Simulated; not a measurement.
# O6Pb2TeMg, PBE: a self-consistent calculation at fixed positions

Program: an electronic-structure code (development build), plane waves with its own PAW datasets. The cell matches entry 1008898 of the Crystallography Open Database, at 1.035 times its volume per atom.

## Input

Lengths are in Å, energies in eV and positions fractional. Keys for the starting density, mixing and convergence are left out.

```yaml
crystal:
  lattice:
    - [0.0, 4.044375, 4.044375]
    - [4.044375, 0.0, 4.044375]
    - [4.044375, 4.044375, 0.0]
  atoms:
    - { symbol: O, position: [0.7392, 0.2608, 0.2608] }
    - { symbol: O, position: [0.2608, 0.7392, 0.2608] }
    - { symbol: O, position: [0.2608, 0.7392, 0.7392] }
    - { symbol: O, position: [0.7392, 0.2608, 0.7392] }
    - { symbol: O, position: [0.2608, 0.2608, 0.7392] }
    - { symbol: O, position: [0.7392, 0.7392, 0.2608] }
    - { symbol: Pb, position: [0.25, 0.25, 0.25] }
    - { symbol: Pb, position: [0.75, 0.75, 0.75] }
    - { symbol: Te, position: [0.5, 0.5, 0.5] }
    - { symbol: Mg, position: [0.0, 0.0, 0.0] }
kpoints:
  mp_grid: { grid: [4, 4, 4], shift: [0.0, 0.0, 0.0] }
magnetization:
  spin_polarized: false
scf:
  occupations: { method: fermi_dirac }
  lower_state_search: "off"
hamiltonian:
  pseudopotentials: { kind: paw }
  xc: pbe
basis:
  ecutwfc: 420
```

## Result

- Free energy: -36120.4706 eV per cell, -3612.0471 eV per atom (its zero depends on the PAW datasets)
- Energy extrapolated to zero smearing: -36120.4706 eV per cell
- Valence electrons: 90
- k-points at the start of the run: 8
- Spin: not polarised

Electrons near each atom are the smooth valence density's integral over a sphere (radii in Å: O 0.95, Pb 1.40, Te 1.40, Mg 1.40). The spheres may overlap, only waves up to 11 Å⁻¹ are summed, and the values aren't ionic charges.

| Atom | Electrons |
|---|---|
| O 1 | 5.72 |
| O 2 | 5.72 |
| O 3 | 5.72 |
| O 4 | 5.72 |
| O 5 | 5.72 |
| O 6 | 5.72 |
| Pb 7 | 11.74 |
| Pb 8 | 11.74 |
| Te 9 | 15.30 |
| Mg 10 | 9.41 |

Long-wave Fourier components of the smooth valence density, as its integral over the cell times exp(-iG·r), in electrons:

| h k l | d, Å | Re | Im |
|---|---|---|---|
| 0 0 1 | 4.670 | -6.02 | 0.00 |
| 0 1 0 | 4.670 | -6.02 | 0.00 |
| 1 0 0 | 4.670 | -6.02 | 0.00 |
| 1 1 1 | 4.670 | -6.02 | 0.00 |
| 0 1 1 | 4.044 | 10.6 | 0.00 |
| 1 0 1 | 4.044 | 10.6 | 0.00 |
| 1 1 0 | 4.044 | 10.6 | 0.00 |
| 0 1 -1 | 2.860 | 21.2 | 0.00 |
| 1 0 -1 | 2.860 | 21.2 | 0.00 |
| 1 1 2 | 2.860 | 21.2 | 0.00 |
| 1 2 1 | 2.860 | 21.2 | 0.00 |
| 1 -1 0 | 2.860 | 21.2 | 0.00 |
| 2 1 1 | 2.860 | 21.2 | 0.00 |
| 0 1 2 | 2.439 | -0.63 | 0.00 |

This state isn't known to be the ground state.
